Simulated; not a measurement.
# TiS2, PBE +U with spin-orbit coupling: a self-consistent calculation at fixed positions

Program: an electronic-structure code (development build), plane waves with its own PAW datasets. The cell is a known structure type with other elements put in, then strained and with its atoms displaced. It was generated, and needn't be a real material.

## Input

Lengths are in Å, energies in eV and positions fractional. Keys for the starting density, mixing and convergence are left out.

```yaml
crystal:
  lattice:
    - [0.021854, 3.022003, 3.029239]
    - [2.992163, 0.017614, 3.033478]
    - [3.005798, 3.039877, 0.003979]
  atoms:
    - { symbol: Ti, position: [0.999404, 0.997467, 0.000754], spin: 1, spin_axis: [0.70311, 0.71108, 0.00093] }
    - { symbol: S, position: [0.258446, 0.283217, 0.223697] }
    - { symbol: S, position: [0.743829, 0.789442, 0.742221] }
kpoints:
  mp_grid: { grid: [5, 5, 5], shift: [0.5, 0.0, 0.5] }
magnetization:
  noncollinear: true
  spin_orbit: true
scf:
  occupations: { method: fermi_dirac }
hamiltonian:
  pseudopotentials: { kind: paw_fr }
  xc: pbe
  hubbard:
    projectors: all-electron-ortho-atomic
    sites: [{ species: Ti, l: d, u_eff: 4.19 }]
basis:
  ecutwfc: 420
```

## Result

- Free energy: -4302.9936 eV per cell, -1434.3312 eV per atom (its zero depends on the PAW datasets)
- Energy extrapolated to zero smearing: -4302.9643 eV per cell
- Valence electrons: 24
- k-points at the start of the run: 125
- Spin: spinor wavefunctions
- Total spin moment of the cell: about (0.8, 0.6, -0.1) μB

Electrons near each atom are the smooth valence density's integral over a sphere (radii in Å: Ti 1.40, S 1.32). The spheres may overlap, only waves up to 11 Å⁻¹ are summed, and the values aren't ionic charges. The spin moments are the program's own, under a smooth weight round each atom that overlaps its neighbours', so an atom can show some of a neighbour's spin and they needn't add up to the total.

| Atom | Electrons | Spin moment (x, y, z), μB |
|---|---|---|
| Ti 1 | 10.77 | 0.71, 0.48, -0.10 |
| S 2 | 5.35 | -0.01, -0.01, 0.00 |
| S 3 | 5.34 | -0.01, -0.01, 0.00 |

Eigenvalues of the Hubbard occupation matrices (spin and orbital together):

- Ti 1 3d: 0.04 0.05 0.06 0.18 0.21 0.21 0.22 0.29 0.30 0.97

Long-wave Fourier components of the smooth valence density, as its integral over the cell times exp(-iG·r), in electrons:

| h k l | d, Å | Re | Im |
|---|---|---|---|
| 1 1 1 | 3.496 | 7.84 | 0.16 |
| 0 0 1 | 3.490 | 8.42 | -0.01 |
| 0 1 0 | 3.469 | 8.13 | 0.12 |
| 1 0 0 | 3.462 | 7.69 | 0.04 |
| 1 1 0 | 3.029 | 2.02 | 1.44 |
| 1 0 1 | 3.022 | 2.04 | -0.55 |
| 0 1 1 | 2.988 | 1.94 | 0.74 |
| 0 1 -1 | 2.140 | 7.37 | -0.61 |
| 2 1 1 | 2.139 | 7.43 | -0.20 |
| 1 1 2 | 2.137 | 7.49 | 0.01 |
| 1 2 1 | 2.130 | 7.07 | -0.58 |
| 1 0 -1 | 2.124 | 7.15 | -0.19 |
| 1 -1 0 | 2.112 | 7.24 | 0.39 |
| 2 2 1 | 1.827 | 4.13 | 0.18 |

This state isn't known to be the ground state.
